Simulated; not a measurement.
# B4P4H2Li2, r2SCAN: a self-consistent calculation at fixed positions

Program: an electronic-structure code (development build), plane waves with its own PAW datasets. The cell is a known structure type with other elements put in, at an estimated volume. It was generated, and needn't be a real material.

## Input

Lengths are in Å, energies in eV and positions fractional. Keys for the starting density, mixing and convergence are left out.

```yaml
crystal:
  lattice:
    - [3.713433, 0.0, 0.0]
    - [1.076086, 5.375537, 0.0]
    - [0.490157, 1.840714, 8.08995]
  atoms:
    - { symbol: B, position: [0.89721, 0.81525, 0.71909] }
    - { symbol: B, position: [0.10279, 0.18475, 0.28091] }
    - { symbol: B, position: [0.59625, 0.27147, 0.64509] }
    - { symbol: B, position: [0.40375, 0.72853, 0.35491] }
    - { symbol: P, position: [0.7996, 0.06094, 0.75257] }
    - { symbol: P, position: [0.2004, 0.93906, 0.24743] }
    - { symbol: P, position: [0.9194, 0.10644, 0.93227] }
    - { symbol: P, position: [0.0806, 0.89356, 0.06773] }
    - { symbol: H, position: [0.860289, 0.321404, 0.94742] }
    - { symbol: H, position: [0.139711, 0.678596, 0.05258] }
    - { symbol: Li, position: [0.4499, 0.6788, 0.6228] }
    - { symbol: Li, position: [0.5501, 0.3212, 0.3772] }
kpoints:
  mp_grid: { grid: [5, 4, 3], shift: [0.0, 0.5, 0.0] }
magnetization:
  spin_polarized: false
scf:
  occupations: { method: fermi_dirac, width: 0.0179 }
  lower_state_search: "off"
hamiltonian:
  pseudopotentials: { kind: paw }
  xc: r2scan
basis:
  ecutwfc: 500
```

## Result

- Free energy: -4057.3387 eV per cell, -338.1116 eV per atom (its zero depends on the PAW datasets)
- Energy extrapolated to zero smearing: -4057.3359 eV per cell
- Valence electrons: 40
- k-points at the start of the run: 30
- Spin: not polarised

Electrons near each atom are the smooth valence density's integral over a sphere (radii in Å: B 1.15, P 1.39, H 0.66, Li 1.40). The spheres may overlap, only waves up to 11 Å⁻¹ are summed, and the values aren't ionic charges.

| Atom | Electrons |
|---|---|
| B 1 | 3.32 |
| B 2 | 3.32 |
| B 3 | 3.27 |
| B 4 | 3.27 |
| P 5 | 7.19 |
| P 6 | 7.19 |
| P 7 | 7.07 |
| P 8 | 7.07 |
| H 9 | 0.93 |
| H 10 | 0.93 |
| Li 11 | 3.05 |
| Li 12 | 3.05 |

Long-wave Fourier components of the smooth valence density, as its integral over the cell times exp(-iG·r), in electrons:

| h k l | d, Å | Re | Im |
|---|---|---|---|
| 0 0 1 | 8.090 | 1.32 | 0.00 |
| 0 1 0 | 5.242 | 10.5 | 0.00 |
| 0 1 1 | 4.926 | 7.02 | 0.00 |
| 0 0 2 | 4.045 | -5.37 | 0.00 |
| 0 1 -1 | 4.011 | 4.39 | 0.00 |
| 1 0 0 | 3.641 | 3.10 | 0.00 |
| 0 1 2 | 3.613 | 1.09 | 0.00 |
| 1 0 1 | 3.338 | 0.15 | 0.00 |
| 1 0 -1 | 3.302 | 16.3 | 0.00 |
| 1 1 0 | 3.295 | 11.9 | 0.00 |
| 1 1 1 | 3.228 | -4.21 | 0.00 |
| 0 1 -2 | 2.906 | -6.92 | 0.00 |
| 1 1 -1 | 2.900 | 5.68 | 0.00 |
| 1 1 2 | 2.770 | 1.76 | 0.00 |

This state isn't known to be the ground state.
